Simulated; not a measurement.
# Se2PdSSr2, a composed functional: a self-consistent calculation at fixed positions

Program: an electronic-structure code (development build), plane waves with its own PAW datasets. The cell is a crystal's, with a point defect. It was generated, and needn't be a real material.

## Input

Lengths are in Å, energies in eV and positions fractional. Keys for the starting density, mixing and convergence are left out.

```yaml
crystal:
  lattice:
    - [-0.008255, 4.025785, 0.026369]
    - [4.542085, -0.009296, 0.030322]
    - [2.218038, 1.960383, -7.151614]
  atoms:
    - { symbol: Se, position: [0.052611, 0.505821, 0.988457] }
    - { symbol: Pd, position: [0.994634, 0.979417, 0.003826], spin: 1.0 }
    - { symbol: Se, position: [0.159892, 0.190411, 0.671275] }
    - { symbol: S, position: [0.851005, 0.818586, 0.334335] }
    - { symbol: Sr, position: [0.340312, 0.367245, 0.289243] }
    - { symbol: Sr, position: [0.655254, 0.655085, 0.69995] }
kpoints:
  mp_grid: { grid: [3, 3, 2], shift: [0, 0, 0] }
magnetization:
  spin_polarized: true
scf:
  occupations: { method: gaussian, width: 0.0236 }
hamiltonian:
  pseudopotentials: { kind: paw }
  xc: { exchange: pbe, correlation: pbe, exx: { coeff: 0.365 } }
total_charge: -2
basis:
  ecutwfc: 420
```

## Result

The hybrid ran on the mesh above. Its free energy and density were then corrected to a 5×4×3 mesh, by adding the change that a PBE run showed between the two meshes.

- Free energy: -25900.3802 eV per cell, -4316.7300 eV per atom (its zero depends on the PAW datasets)
- Valence electrons: 78
- k-points at the start of the run: 10
- Spin: collinear
- Total spin moment of the cell: about 0.1 μB

Electrons near each atom are the smooth valence density's integral over a sphere (radii in Å: Se 1.40, Pd 1.40, S 1.32, Sr 1.40). The spheres may overlap, only waves up to 11 Å⁻¹ are summed, and the values aren't ionic charges. The spin moments are the program's own, from other spheres that don't overlap.

| Atom | Electrons | Spin moment, μB |
|---|---|---|
| Se 1 | 15.85 | 0.03 |
| Pd 2 | 18.00 | 0.21 |
| Se 3 | 15.50 | 0.04 |
| S 4 | 5.65 | 0.05 |
| Sr 5 | 8.28 | 0.00 |
| Sr 6 | 8.32 | 0.00 |

Long-wave Fourier components of the smooth valence density, as its integral over the cell times exp(-iG·r), in electrons:

| h k l | d, Å | Re | Im |
|---|---|---|---|
| 0 0 1 | 7.179 | 17.1 | 9.07 |
| 0 1 0 | 4.347 | -0.33 | -5.54 |
| 0 1 1 | 4.314 | 4.54 | 7.97 |
| 1 0 0 | 3.889 | 28.2 | -11.3 |
| 1 0 1 | 3.863 | 25.7 | 4.04 |
| 0 0 2 | 3.590 | 7.63 | -6.66 |
| 0 1 -1 | 3.317 | -4.31 | 3.30 |
| 0 1 2 | 3.272 | -3.87 | 1.87 |
| 1 0 -1 | 3.101 | 17.4 | -4.38 |
| 1 0 2 | 3.061 | 17.4 | -1.02 |
| 1 -1 0 | 3.019 | 23.9 | 4.41 |
| 1 1 1 | 3.006 | 24.0 | 3.09 |
| 1 1 0 | 2.792 | -8.91 | -0.64 |
| 1 -1 -1 | 2.784 | -5.71 | -4.90 |

This state isn't known to be the ground state.
